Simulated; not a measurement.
# Si2Ir2Nd, r2SCAN: a self-consistent calculation at fixed positions

Program: an electronic-structure code (development build), plane waves with its own PAW datasets. The cell is strained, with displaced atoms. It was generated, and needn't be a real material.

## Input

Lengths are in Å, energies in eV and positions fractional. Keys for the starting density, mixing and convergence are left out.

```yaml
crystal:
  lattice:
    - [-0.053374, 4.066626, -0.042734]
    - [4.125851, -0.053374, 0.06115]
    - [1.960536, 2.05953, -5.096622]
  atoms:
    - { symbol: Si, position: [0.384089, 0.434005, 0.198258] }
    - { symbol: Si, position: [0.615359, 0.644342, 0.742852] }
    - { symbol: Ir, position: [0.737691, 0.203852, 0.526819] }
    - { symbol: Ir, position: [0.309926, 0.746136, 0.459329] }
    - { symbol: Nd, position: [0.935398, 0.967858, 0.007395] }
kpoints:
  mp_grid: { grid: [5, 5, 4], shift: [0.5, 0.0, 0.0] }
magnetization:
  spin_polarized: false
scf:
  occupations: { method: cold, width: 0.071 }
  lower_state_search: standard
hamiltonian:
  pseudopotentials: { kind: paw }
  xc: r2scan
basis:
  ecutwfc: 500
```

## Result

- Free energy: -32521.9761 eV per cell, -6504.3952 eV per atom (its zero depends on the PAW datasets)
- Energy extrapolated to zero smearing: -32521.9773 eV per cell
- Valence electrons: 56
- k-points at the start of the run: 51
- Spin: not polarised

Electrons near each atom are the smooth valence density's integral over a sphere (radii in Å: Si 1.40, Ir 1.40, Nd 1.40). The spheres may overlap, only waves up to 11 Å⁻¹ are summed, and the values aren't ionic charges.

| Atom | Electrons |
|---|---|
| Si 1 | 3.92 |
| Si 2 | 4.21 |
| Ir 3 | 16.21 |
| Ir 4 | 16.26 |
| Nd 5 | 11.63 |

Long-wave Fourier components of the smooth valence density, as the integral over the cell of the density times exp(-iG·r), in electrons:

| h k l | d, Å | Re | Im |
|---|---|---|---|
| 0 0 1 | 5.103 | -16.3 | -1.53 |
| 0 1 0 | 3.863 | 8.74 | 3.00 |
| 1 0 1 | 3.803 | 5.50 | 2.46 |
| 0 1 1 | 3.785 | 7.61 | 1.90 |
| 1 0 0 | 3.750 | -0.41 | 4.15 |
| 1 -1 0 | 2.933 | -10.4 | 7.80 |
| 1 1 1 | 2.858 | -11.8 | 2.14 |
| 0 1 -1 | 2.663 | -0.02 | 0.39 |
| 1 0 2 | 2.635 | 9.26 | 1.71 |
| 0 1 2 | 2.587 | 1.15 | -0.53 |
| 1 0 -1 | 2.583 | 12.4 | 0.79 |
| 1 -1 1 | 2.583 | 21.6 | -3.50 |
| 0 0 2 | 2.552 | 18.9 | 0.37 |
| 1 -1 -1 | 2.505 | 19.3 | -4.14 |

This state isn't known to be the ground state. Spin polarisation was switched off, and a magnetic state may lie much lower.
